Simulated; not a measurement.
# Cu3SbSe4, r2SCAN: a self-consistent calculation at fixed positions

Program: an electronic-structure code (development build), plane waves with its own PAW datasets. The cell is a known structure type with other elements put in, then strained and with its atoms displaced. It was generated, and needn't be a real material.

## Input

Lengths are in Å, energies in eV and positions fractional. Keys for the starting density, mixing and convergence are left out.

```yaml
crystal:
  lattice:
    - [5.747135, 0.102798, -0.07221]
    - [0.102798, 5.592461, 0.007414]
    - [-0.07221, 0.007414, 5.522837]
  atoms:
    - { symbol: Cu, position: [0.005718, 0.521912, 0.496392] }
    - { symbol: Cu, position: [0.505021, 0.000103, 0.47083] }
    - { symbol: Cu, position: [0.469278, 0.488787, 0.984267] }
    - { symbol: Sb, position: [0.493257, 0.459215, 0.443795] }
    - { symbol: Se, position: [0.254655, 0.256783, 0.267823] }
    - { symbol: Se, position: [0.207233, 0.752465, 0.785958] }
    - { symbol: Se, position: [0.767094, 0.7985, 0.224937] }
    - { symbol: Se, position: [0.769598, 0.334117, 0.763625] }
kpoints:
  mp_grid: { grid: [3, 3, 3], shift: [0.5, 0.0, 0.5] }
magnetization:
  spin_polarized: false
scf:
  occupations: { method: gaussian, width: 0.1055 }
  lower_state_search: "off"
hamiltonian:
  pseudopotentials: { kind: paw }
  xc: r2scan
basis:
  ecutwfc: 500
```

## Result

- Free energy: -48301.3712 eV per cell, -6037.6714 eV per atom (its zero depends on the PAW datasets)
- Energy extrapolated to zero smearing: -48301.3646 eV per cell
- Valence electrons: 136
- k-points at the start of the run: 14
- Spin: not polarised

Electrons near each atom are the smooth valence density's integral over a sphere (radii in Å: Cu 1.40, Sb 1.40, Se 1.40). The spheres may overlap, only waves up to 11 Å⁻¹ are summed, and the values aren't ionic charges.

| Atom | Electrons |
|---|---|
| Cu 1 | 18.80 |
| Cu 2 | 18.63 |
| Cu 3 | 18.84 |
| Sb 4 | 13.69 |
| Se 5 | 15.71 |
| Se 6 | 15.00 |
| Se 7 | 14.99 |
| Se 8 | 15.21 |

Long-wave Fourier components of the smooth valence density, as the integral over the cell of the density times exp(-iG·r), in electrons:

| h k l | d, Å | Re | Im |
|---|---|---|---|
| 1 0 0 | 5.743 | -23.0 | -3.58 |
| 0 1 0 | 5.590 | -32.4 | -0.50 |
| 0 0 1 | 5.521 | -23.7 | -6.11 |
| 1 1 0 | 4.080 | -8.19 | 12.3 |
| 1 0 -1 | 4.032 | -4.52 | -9.52 |
| 1 -1 0 | 3.935 | -4.54 | -7.28 |
| 0 1 1 | 3.935 | -8.94 | -5.49 |
| 1 0 1 | 3.930 | -5.53 | 7.67 |
| 0 1 -1 | 3.922 | -3.25 | 14.3 |
| 1 1 -1 | 3.307 | 28.5 | -44.5 |
| 1 1 1 | 3.257 | 48.8 | 42.0 |
| 1 -1 -1 | 3.235 | 24.0 | 46.0 |
| 1 -1 1 | 3.175 | 42.0 | -37.6 |
| 2 0 0 | 2.871 | 9.92 | 4.23 |

This state isn't known to be the ground state.
